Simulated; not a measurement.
# Sb3CuHf2, PBE: a self-consistent calculation at fixed positions

Program: an electronic-structure code (development build), plane waves with its own PAW datasets. The cell is strained, with displaced atoms. It was generated, and needn't be a real material.

## Input

Lengths are in Å, energies in eV and positions fractional. Keys for the starting density, mixing and convergence are left out.

```yaml
crystal:
  lattice:
    - [3.956483, 0.013671, 0.012364]
    - [0.013671, 3.927771, -0.000187]
    - [0.027097, -0.000409, 8.629973]
  atoms:
    - { symbol: Sb, position: [0.49631, 0.488487, 0.000262] }
    - { symbol: Cu, position: [0.975285, 0.028759, 0.989797] }
    - { symbol: Hf, position: [0.018674, 0.529672, 0.735717] }
    - { symbol: Hf, position: [0.501314, 0.99308, 0.280097] }
    - { symbol: Sb, position: [0.014156, 0.508119, 0.374905] }
    - { symbol: Sb, position: [0.498783, 0.990993, 0.606633] }
kpoints:
  mp_grid: { grid: [5, 5, 2], shift: [0.0, 0.5, 0.5] }
magnetization:
  spin_polarized: false
scf:
  occupations: { method: fermi_dirac }
  lower_state_search: "off"
hamiltonian:
  pseudopotentials: { kind: paw }
  xc: pbe
basis:
  ecutwfc: 420
```

## Result

- Free energy: -57523.0798 eV per cell, -9587.1800 eV per atom (its zero depends on the PAW datasets)
- Energy extrapolated to zero smearing: -57523.0173 eV per cell
- Valence electrons: 116
- k-points at the start of the run: 25
- Spin: not polarised

Electrons near each atom are the smooth valence density's integral over a sphere (radii in Å: Sb 1.40, Cu 1.40, Hf 1.40). The spheres may overlap, only waves up to 11 Å⁻¹ are summed, and the values aren't ionic charges.

| Atom | Electrons |
|---|---|
| Sb 1 | 13.20 |
| Cu 2 | 18.46 |
| Hf 3 | 23.87 |
| Hf 4 | 23.96 |
| Sb 5 | 13.28 |
| Sb 6 | 13.27 |

Long-wave Fourier components of the smooth valence density, as its integral over the cell times exp(-iG·r), in electrons:

| h k l | d, Å | Re | Im |
|---|---|---|---|
| 0 0 1 | 8.630 | 4.64 | 0.30 |
| 0 0 2 | 4.315 | -9.76 | 6.41 |
| 1 0 0 | 3.956 | 4.92 | -1.00 |
| 0 1 0 | 3.928 | 5.44 | 2.10 |
| 1 0 1 | 3.605 | 9.68 | 28.6 |
| 1 0 -1 | 3.588 | 6.35 | -22.4 |
| 0 1 -1 | 3.575 | 5.03 | 18.3 |
| 0 1 1 | 3.575 | -0.04 | -28.0 |
| 1 0 2 | 2.925 | 2.64 | 13.5 |
| 1 0 -2 | 2.907 | 2.61 | -5.76 |
| 0 1 -2 | 2.905 | 7.35 | -0.93 |
| 0 1 2 | 2.904 | 8.70 | -12.8 |
| 0 0 3 | 2.877 | 45.9 | 2.37 |
| 1 1 0 | 2.797 | -26.4 | 5.43 |

This state isn't known to be the ground state.
